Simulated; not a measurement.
# HgC4F6, PBE: a self-consistent calculation at fixed positions

Program: an electronic-structure code (development build), plane waves with its own PAW datasets. The cell is disordered. It was generated, and needn't be a real material.

## Input

Lengths are in Å, energies in eV and positions fractional. Keys for the starting density, mixing and convergence are left out.

```yaml
crystal:
  lattice:
    - [5.348161, 0.823503, 0.276942]
    - [-0.307849, 5.09281, -0.800139]
    - [1.325051, 0.034936, 5.87682]
  atoms:
    - { symbol: Hg, position: [0.141982, 0.048632, 0.805462] }
    - { symbol: C, position: [0.772595, 0.60984, 0.053227] }
    - { symbol: C, position: [0.686966, 0.323528, 0.714058] }
    - { symbol: F, position: [0.334991, 0.637668, 0.992113] }
    - { symbol: F, position: [0.609826, 0.142599, 0.054421] }
    - { symbol: C, position: [0.685333, 0.809206, 0.723125] }
    - { symbol: C, position: [0.985302, 0.83967, 0.334868] }
    - { symbol: F, position: [0.397457, 0.719909, 0.369894] }
    - { symbol: F, position: [0.217644, 0.346445, 0.20905] }
    - { symbol: F, position: [0.821333, 0.262877, 0.304652] }
    - { symbol: F, position: [0.407858, 0.338597, 0.481473] }
kpoints:
  mp_grid: { grid: [4, 4, 3], shift: [0.5, 0.0, 0.0] }
magnetization:
  spin_polarized: false
scf:
  occupations: { method: fermi_dirac }
  lower_state_search: "off"
hamiltonian:
  pseudopotentials: { kind: paw }
  xc: pbe
basis:
  ecutwfc: 420
```

## Result

- Free energy: -19629.2041 eV per cell, -1784.4731 eV per atom (its zero depends on the PAW datasets)
- Energy extrapolated to zero smearing: -19629.0468 eV per cell
- Valence electrons: 78
- k-points at the start of the run: 24
- Spin: not polarised

Electrons near each atom are the smooth valence density's integral over a sphere (radii in Å: Hg 1.40, C 1.06, F 0.96). The spheres may overlap, only waves up to 11 Å⁻¹ are summed, and the values aren't ionic charges.

| Atom | Electrons |
|---|---|
| Hg 1 | 18.17 |
| C 2 | 2.75 |
| C 3 | 2.76 |
| F 4 | 6.47 |
| F 5 | 6.45 |
| C 6 | 2.84 |
| C 7 | 2.72 |
| F 8 | 6.45 |
| F 9 | 6.42 |
| F 10 | 6.44 |
| F 11 | 6.43 |

Long-wave Fourier components of the smooth valence density, as its integral over the cell times exp(-iG·r), in electrons:

| h k l | d, Å | Re | Im |
|---|---|---|---|
| 0 0 1 | 5.700 | 7.12 | -1.32 |
| 1 0 0 | 5.175 | -3.28 | -13.4 |
| 0 1 0 | 5.054 | 5.88 | -11.2 |
| 1 0 1 | 4.529 | 8.47 | 4.75 |
| 0 1 -1 | 4.194 | 7.30 | -15.5 |
| 1 1 0 | 3.881 | 14.5 | -5.09 |
| 0 1 1 | 3.471 | 2.74 | 16.0 |
| 1 -1 1 | 3.432 | 10.3 | 13.7 |
| 1 -1 0 | 3.398 | 7.86 | 1.86 |
| 1 0 -1 | 3.381 | -1.95 | -7.60 |
| 1 1 1 | 3.317 | 11.8 | 0.12 |
| 1 1 -1 | 3.109 | -12.1 | -3.46 |
| 1 0 2 | 2.866 | -8.51 | 6.34 |
| 0 0 2 | 2.850 | -6.58 | 11.0 |

This state isn't known to be the ground state.
